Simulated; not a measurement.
# Pt4Ge4Au4, r2SCAN with spin-orbit coupling: a self-consistent calculation at fixed positions

Program: an electronic-structure code (development build), plane waves with its own PAW datasets. The cell is a known structure type with other elements put in, at an estimated volume. It was generated, and needn't be a real material.

## Input

Lengths are in Å, energies in eV and positions fractional. Keys for the starting density, mixing and convergence are left out.

```yaml
crystal:
  lattice:
    - [6.888576, 0.0, 0.0]
    - [0.0, 4.236536, 0.0]
    - [0.0, 0.0, 7.147053]
  atoms:
    - { symbol: Pt, position: [0.1973, 0.25, 0.0908] }
    - { symbol: Pt, position: [0.3027, 0.75, 0.5908] }
    - { symbol: Pt, position: [0.6973, 0.25, 0.4092] }
    - { symbol: Pt, position: [0.8027, 0.75, 0.9092] }
    - { symbol: Ge, position: [0.3205, 0.25, 0.4156] }
    - { symbol: Ge, position: [0.1795, 0.75, 0.9156] }
    - { symbol: Ge, position: [0.8205, 0.25, 0.0844] }
    - { symbol: Ge, position: [0.6795, 0.75, 0.5844] }
    - { symbol: Au, position: [0.9934, 0.25, 0.6914] }
    - { symbol: Au, position: [0.5066, 0.75, 0.1914] }
    - { symbol: Au, position: [0.4934, 0.25, 0.8086] }
    - { symbol: Au, position: [0.0066, 0.75, 0.3086] }
kpoints:
  mp_grid: { grid: [3, 4, 3], shift: [0.5, 0.5, 0.0] }
magnetization:
  noncollinear: true
  spin_orbit: true
scf:
  occupations: { method: fermi_dirac }
hamiltonian:
  pseudopotentials: { kind: paw_fr }
  xc: r2scan
basis:
  ecutwfc: 500
```

## Result

- Free energy: -119802.9995 eV per cell, -9983.5833 eV per atom (its zero depends on the PAW datasets)
- Energy extrapolated to zero smearing: -119802.9240 eV per cell
- Valence electrons: 204
- k-points at the start of the run: 8
- Spin: spinor wavefunctions, with every site's spin moment under 0.01 μB

Electrons near each atom are the smooth valence density's integral over a sphere (radii in Å: Pt 1.40, Ge 1.40, Au 1.40). The spheres may overlap, only waves up to 11 Å⁻¹ are summed, and the values aren't ionic charges.

| Atom | Electrons |
|---|---|
| Pt 1 | 17.20 |
| Pt 2 | 17.20 |
| Pt 3 | 17.20 |
| Pt 4 | 17.20 |
| Ge 5 | 13.18 |
| Ge 6 | 13.18 |
| Ge 7 | 13.18 |
| Ge 8 | 13.18 |
| Au 9 | 17.75 |
| Au 10 | 17.75 |
| Au 11 | 17.75 |
| Au 12 | 17.75 |

Long-wave Fourier components of the smooth valence density, as its integral over the cell times exp(-iG·r), in electrons:

| h k l | d, Å | Re | Im |
|---|---|---|---|
| 1 0 1 | 4.960 | 11.1 | 0.00 |
| 1 0 -1 | 4.960 | 11.1 | 0.00 |
| 0 1 1 | 3.644 | 1.69 | 0.00 |
| 0 1 -1 | 3.644 | -1.69 | 0.00 |
| 0 0 2 | 3.574 | 1.71 | 0.00 |
| 2 0 0 | 3.444 | -12.5 | 0.00 |
| 1 1 1 | 3.221 | -6.37 | 0.00 |
| 1 1 -1 | 3.221 | -6.37 | 0.00 |
| 1 -1 1 | 3.221 | 6.37 | 0.00 |
| 1 -1 -1 | 3.221 | 6.37 | 0.00 |
| 1 0 2 | 3.172 | -6.57 | 0.00 |
| 1 0 -2 | 3.172 | 6.57 | 0.00 |
| 2 0 1 | 3.103 | -3.29 | 0.00 |
| 2 0 -1 | 3.103 | 3.29 | 0.00 |

This state isn't known to be the ground state.
